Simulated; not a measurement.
# OAl, PBE: a self-consistent calculation at fixed positions

Program: an electronic-structure code (development build), plane waves with its own PAW datasets. The system is an isolated atom, molecule or cluster in a periodic box.

## Input

Lengths are in Å, energies in eV and positions fractional. Keys for the starting density, mixing and convergence are left out.

```yaml
crystal:
  lattice:
    - [5.280447, 0.0, 0.0]
    - [0.0, 10.466989, 0.0]
    - [0.0, 0.0, 9.389382]
  atoms:
    - { symbol: O, position: [0.716813, 0.952095, 0.107695] }
    - { symbol: Al, position: [0.720439, 0.752653, 0.048771] }
kpoints:
  mp_grid: { grid: [1, 1, 1], shift: [0.0, 0.0, 0.0] }
magnetization:
  spin_polarized: false
scf:
  occupations: { method: fermi_dirac }
  lower_state_search: "off"
hamiltonian:
  pseudopotentials: { kind: paw }
  xc: pbe
basis:
  ecutwfc: 420
```

## Result

- Free energy: -1099.9042 eV per cell, -549.9521 eV per atom (its zero depends on the PAW datasets)
- Energy extrapolated to zero smearing: -1099.7699 eV per cell
- Valence electrons: 9
- k-points at the start of the run: 1
- Spin: not polarised

Electrons near each atom are the smooth valence density's integral over a sphere (radii in Å: O 0.95, Al 1.40). The spheres may overlap, only waves up to 11 Å⁻¹ are summed, and the values aren't ionic charges.

| Atom | Electrons |
|---|---|
| O 1 | 5.27 |
| Al 2 | 1.56 |

Long-wave Fourier components of the smooth valence density, as its integral over the cell times exp(-iG·r), in electrons:

| h k l | d, Å | Re | Im |
|---|---|---|---|
| 0 1 0 | 10.467 | 5.89 | 4.04 |
| 0 0 1 | 9.389 | 6.89 | -4.49 |
| 0 1 1 | 6.989 | 6.04 | -0.40 |
| 0 1 -1 | 6.989 | 2.73 | 6.74 |
| 1 0 0 | 5.280 | -1.44 | 6.99 |
| 0 2 0 | 5.234 | 3.25 | 3.11 |
| 1 1 0 | 4.715 | -3.94 | 4.51 |
| 1 -1 0 | 4.715 | 1.79 | 5.66 |
| 0 0 2 | 4.695 | 2.30 | -6.05 |
| 1 0 1 | 4.603 | 2.58 | 6.11 |
| 1 0 -1 | 4.603 | -4.78 | 4.56 |
| 0 2 1 | 4.571 | 4.28 | -0.13 |
| 0 2 -1 | 4.571 | 0.39 | 4.75 |
| 0 1 2 | 4.284 | 3.22 | -3.61 |

This state isn't known to be the ground state.
